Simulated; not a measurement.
# SmRh3B2, PBEsol +U with spin-orbit coupling: a self-consistent calculation at fixed positions

Program: an electronic-structure code (development build), plane waves with its own PAW datasets. The cell is strained, with displaced atoms. It was generated, and needn't be a real material.

## Input

Lengths are in Å, energies in eV and positions fractional. Keys for the starting density, mixing and convergence are left out.

```yaml
crystal:
  lattice:
    - [5.47252, -0.247099, 0.089656]
    - [-2.950254, 4.801853, -0.140266]
    - [0.051305, -0.063062, 3.112851]
  atoms:
    - { symbol: Sm, position: [0.00594, 0.00623, 0.987921] }
    - { symbol: Rh, position: [0.511446, 0.012566, 0.491042] }
    - { symbol: Rh, position: [0.484204, 0.491066, 0.501734] }
    - { symbol: Rh, position: [0.994177, 0.506883, 0.495648] }
    - { symbol: B, position: [0.336543, 0.67835, 0.010191] }
    - { symbol: B, position: [0.668794, 0.330694, 0.996933] }
kpoints:
  mp_grid: { grid: [4, 4, 6], shift: [0.0, 0.5, 0.0] }
magnetization:
  noncollinear: true
  spin_orbit: true
scf:
  occupations: { method: methfessel_paxton, width: 0.1391 }
hamiltonian:
  pseudopotentials: { kind: paw_fr }
  xc: pbesol
  hubbard:
    projectors: all-electron-ortho-atomic
    sites: [{ species: Sm, l: f, u_eff: 3.3 }]
basis:
  ecutwfc: 420
```

## Result

- Free energy: -27478.9765 eV per cell, -4579.8294 eV per atom (its zero depends on the PAW datasets)
- Energy extrapolated to zero smearing: -27478.9751 eV per cell
- Valence electrons: 73
- k-points at the start of the run: 48
- Spin: spinor wavefunctions, with every site's spin moment under 0.01 μB

Electrons near each atom are the smooth valence density's integral over a sphere (radii in Å: Sm 1.40, Rh 1.40, B 1.15). The spheres may overlap, only waves up to 11 Å⁻¹ are summed, and the values aren't ionic charges.

| Atom | Electrons |
|---|---|
| Sm 1 | 13.84 |
| Rh 2 | 16.73 |
| Rh 3 | 16.52 |
| Rh 4 | 16.74 |
| B 5 | 2.96 |
| B 6 | 3.05 |

Eigenvalues of the Hubbard occupation matrices (spin and orbital together):

- Sm 1 4f: 0.01 0.01 0.01 0.01 0.01 0.01 0.01 0.01 0.77 0.77 0.98 0.98 0.98 0.98

Long-wave Fourier components of the smooth valence density, as its integral over the cell times exp(-iG·r), in electrons:

| h k l | d, Å | Re | Im |
|---|---|---|---|
| 1 -1 0 | 4.903 | -4.18 | -0.63 |
| 0 1 0 | 4.661 | -3.86 | -1.70 |
| 1 0 0 | 4.533 | -3.91 | -0.28 |
| 0 0 1 | 3.110 | -21.2 | -0.19 |
| 1 -2 0 | 2.811 | 0.20 | 0.92 |
| 2 -1 0 | 2.727 | 0.27 | -3.48 |
| 1 -1 1 | 2.684 | 16.2 | 1.96 |
| 0 1 -1 | 2.634 | 16.0 | 0.38 |
| 1 1 0 | 2.601 | -0.05 | 2.24 |
| 1 0 1 | 2.572 | 15.5 | 0.42 |
| 1 -1 -1 | 2.572 | 15.4 | -1.07 |
| 1 0 -1 | 2.557 | 15.4 | -1.07 |
| 0 1 1 | 2.542 | 15.5 | 0.78 |
| 2 -2 0 | 2.451 | 32.2 | 2.30 |

A later search on this cell and these settings reached a state 636 meV per atom lower, so the state above isn't the ground state. An open f shell has many self-consistent states, and a run often ends in a higher one.
